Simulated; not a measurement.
# Fe2P2, PBE: a self-consistent calculation at fixed positions

Program: an electronic-structure code (development build), plane waves with its own PAW datasets. The cell is a known structure type with other elements put in, at an estimated volume. It was generated, and needn't be a real material.

## Input

Lengths are in Å, energies in eV and positions fractional. Keys for the starting density, mixing and convergence are left out.

```yaml
crystal:
  lattice:
    - [2.51137095, 2.51137095, 0.0]
    - [-2.51137095, 2.51137095, 0.0]
    - [0.0, 0.0, 5.0227419]
  atoms:
    - { symbol: Fe, position: [0.0, 0.0, 0.0], spin: 5.0 }
    - { symbol: Fe, position: [0.5, 0.5, 0.5], spin: -5.0 }
    - { symbol: P, position: [0.0, 0.0, 0.5] }
    - { symbol: P, position: [0.5, 0.5, 0.0] }
kpoints:
  mp_grid: { grid: [5, 5, 4], shift: [0.0, 0.0, 0.5] }
magnetization:
  spin_polarized: true
scf:
  occupations: { method: fermi_dirac, width: 0.0821 }
hamiltonian:
  pseudopotentials: { kind: paw }
  xc: pbe
basis:
  ecutwfc: 420
```

## Result

- Free energy: -10471.8117 eV per cell, -2617.9529 eV per atom (its zero depends on the PAW datasets)
- Energy extrapolated to zero smearing: -10471.7659 eV per cell
- Valence electrons: 42
- k-points at the start of the run: 12
- Spin: collinear
- Total spin moment of the cell: about 0.0 μB

Electrons near each atom are the smooth valence density's integral over a sphere (radii in Å: Fe 1.40, P 1.39). The spheres may overlap, only waves up to 11 Å⁻¹ are summed, and the values aren't ionic charges. The spin moments are the program's own, from other spheres that don't overlap.

| Atom | Electrons | Spin moment, μB |
|---|---|---|
| Fe 1 | 15.44 | 2.67 |
| Fe 2 | 15.44 | -2.67 |
| P 3 | 4.53 | -0.01 |
| P 4 | 4.53 | 0.01 |

Long-wave Fourier components of the smooth valence density, as its integral over the cell times exp(-iG·r), in electrons:

| h k l | d, Å | Re | Im |
|---|---|---|---|
| 0 1 1 | 2.900 | 19.0 | 0.00 |
| 0 1 -1 | 2.900 | 19.0 | 0.00 |
| 1 0 1 | 2.900 | 19.0 | 0.00 |
| 1 0 -1 | 2.900 | 19.0 | 0.00 |
| 0 0 2 | 2.511 | 22.3 | 0.00 |
| 1 1 0 | 2.511 | 22.4 | 0.00 |
| 1 -1 0 | 2.511 | 22.4 | 0.00 |
| 0 2 0 | 1.776 | 14.9 | 0.00 |
| 1 1 2 | 1.776 | 14.9 | 0.00 |
| 1 1 -2 | 1.776 | 14.9 | 0.00 |
| 1 -1 2 | 1.776 | 14.9 | 0.00 |
| 1 -1 -2 | 1.776 | 14.9 | 0.00 |
| 2 0 0 | 1.776 | 14.9 | 0.00 |
| 0 1 3 | 1.514 | 12.4 | 0.00 |

This state isn't known to be the ground state.
